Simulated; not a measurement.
# AuNdSn, PBE: a self-consistent calculation at fixed positions

Program: an electronic-structure code (development build), plane waves with its own PAW datasets. The cell is a known structure type with other elements put in, then strained and with its atoms displaced. It was generated, and needn't be a real material.

## Input

Lengths are in Å, energies in eV and positions fractional. Keys for the starting density, mixing and convergence are left out.

```yaml
crystal:
  lattice:
    - [0.004336, 3.402316, 3.39203]
    - [3.405458, 0.002382, 3.393984]
    - [3.414405, 3.413216, -0.006564]
  atoms:
    - { symbol: Au, position: [0.310028, 0.295872, 0.155856] }
    - { symbol: Nd, position: [0.509396, 0.534073, 0.491286] }
    - { symbol: Sn, position: [0.910082, 0.04999, 0.076928] }
kpoints:
  mp_grid: { grid: [5, 5, 5], shift: [0.0, 0.5, 0.5] }
magnetization:
  spin_polarized: false
scf:
  occupations: { method: fermi_dirac }
  lower_state_search: "off"
hamiltonian:
  pseudopotentials: { kind: paw }
  xc: pbe
basis:
  ecutwfc: 420
```

## Result

- Free energy: -26503.8702 eV per cell, -8834.6234 eV per atom (its zero depends on the PAW datasets)
- Energy extrapolated to zero smearing: -26503.5574 eV per cell
- Valence electrons: 47
- k-points at the start of the run: 63
- Spin: not polarised

Electrons near each atom are the smooth valence density's integral over a sphere (radii in Å: Au 1.40, Nd 1.40, Sn 1.40). The spheres may overlap, only waves up to 11 Å⁻¹ are summed, and the values aren't ionic charges.

| Atom | Electrons |
|---|---|
| Au 1 | 18.13 |
| Nd 2 | 11.64 |
| Sn 3 | 12.46 |

Long-wave Fourier components of the smooth valence density, as its integral over the cell times exp(-iG·r), in electrons:

| h k l | d, Å | Re | Im |
|---|---|---|---|
| 0 0 1 | 3.940 | 8.08 | -16.9 |
| 1 1 1 | 3.930 | 2.29 | 13.7 |
| 0 1 0 | 3.926 | -3.01 | -14.8 |
| 1 0 0 | 3.923 | -5.43 | -7.31 |
| 0 1 1 | 3.408 | 1.42 | -11.5 |
| 1 0 1 | 3.406 | 3.90 | -2.06 |
| 1 1 0 | 3.396 | 5.82 | 8.19 |
| 1 1 2 | 2.414 | 17.6 | -0.47 |
| 0 1 -1 | 2.408 | 16.8 | -7.26 |
| 1 0 -1 | 2.407 | 13.1 | -2.53 |
| 1 -1 0 | 2.405 | 18.0 | 4.88 |
| 1 2 1 | 2.404 | 18.4 | -8.61 |
| 2 1 1 | 2.402 | 18.9 | -3.22 |
| 0 1 2 | 2.058 | -7.65 | -0.32 |

This state isn't known to be the ground state.
